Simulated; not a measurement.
# Ga2Gd, HSE06: a self-consistent calculation at fixed positions

Program: an electronic-structure code (development build), plane waves with its own PAW datasets. The cell is a known structure type with other elements put in, at an estimated volume. It was generated, and needn't be a real material.

## Input

Lengths are in Å, energies in eV and positions fractional. Keys for the starting density, mixing and convergence are left out.

```yaml
crystal:
  lattice:
    - [2.124559, 3.679843, 0.0]
    - [-2.124559, 3.679843, 0.0]
    - [0.0, 0.0, 4.420255]
  atoms:
    - { symbol: Ga, position: [0.3333, 0.3334, 0.5] }
    - { symbol: Ga, position: [0.6666, 0.6667, 0.5] }
    - { symbol: Gd, position: [0.0, 0.0, 0.0] }
kpoints:
  mp_grid: { grid: [3, 3, 3], shift: [0, 0, 0] }
magnetization:
  spin_polarized: false
scf:
  occupations: { method: fermi_dirac }
hamiltonian:
  pseudopotentials: { kind: paw }
  xc: hse06
basis:
  ecutwfc: 420
```

## Result

The hybrid ran on the mesh above. Its free energy and density were then corrected to a 5×5×4 mesh, by adding the change that a PBE run showed between the two meshes.

- Free energy: -16894.1662 eV per cell, -5631.3887 eV per atom (its zero depends on the PAW datasets)
- Valence electrons: 44
- Spin: not polarised

Electrons near each atom are the smooth valence density's integral over a sphere (radii in Å: Ga 1.40, Gd 1.40). The spheres may overlap, only waves up to 11 Å⁻¹ are summed, and the values aren't ionic charges.

| Atom | Electrons |
|---|---|
| Ga 1 | 12.19 |
| Ga 2 | 12.19 |
| Gd 3 | 15.82 |

Long-wave Fourier components of the smooth valence density, as its integral over the cell times exp(-iG·r), in electrons:

| h k l | d, Å | Re | Im |
|---|---|---|---|
| 0 0 1 | 4.420 | -7.99 | 0.00 |
| 0 1 0 | 3.680 | 2.17 | 0.00 |
| 1 0 0 | 3.680 | 2.17 | 0.00 |
| 1 1 0 | 3.680 | 2.18 | 0.00 |
| 0 1 1 | 2.828 | 18.9 | 0.00 |
| 0 1 -1 | 2.828 | 18.9 | 0.00 |
| 1 0 1 | 2.828 | 18.9 | 0.00 |
| 1 0 -1 | 2.828 | 18.9 | 0.00 |
| 1 1 1 | 2.828 | 18.9 | 0.00 |
| 1 1 -1 | 2.828 | 18.9 | 0.00 |
| 0 0 2 | 2.210 | 22.6 | 0.00 |
| 1 -1 0 | 2.125 | 21.8 | 0.01 |
| 1 2 0 | 2.125 | 21.8 | 0.00 |
| 2 1 0 | 2.125 | 21.8 | 0.00 |

A later search on this cell and these settings reached a lower state, so the state above isn't the ground state.
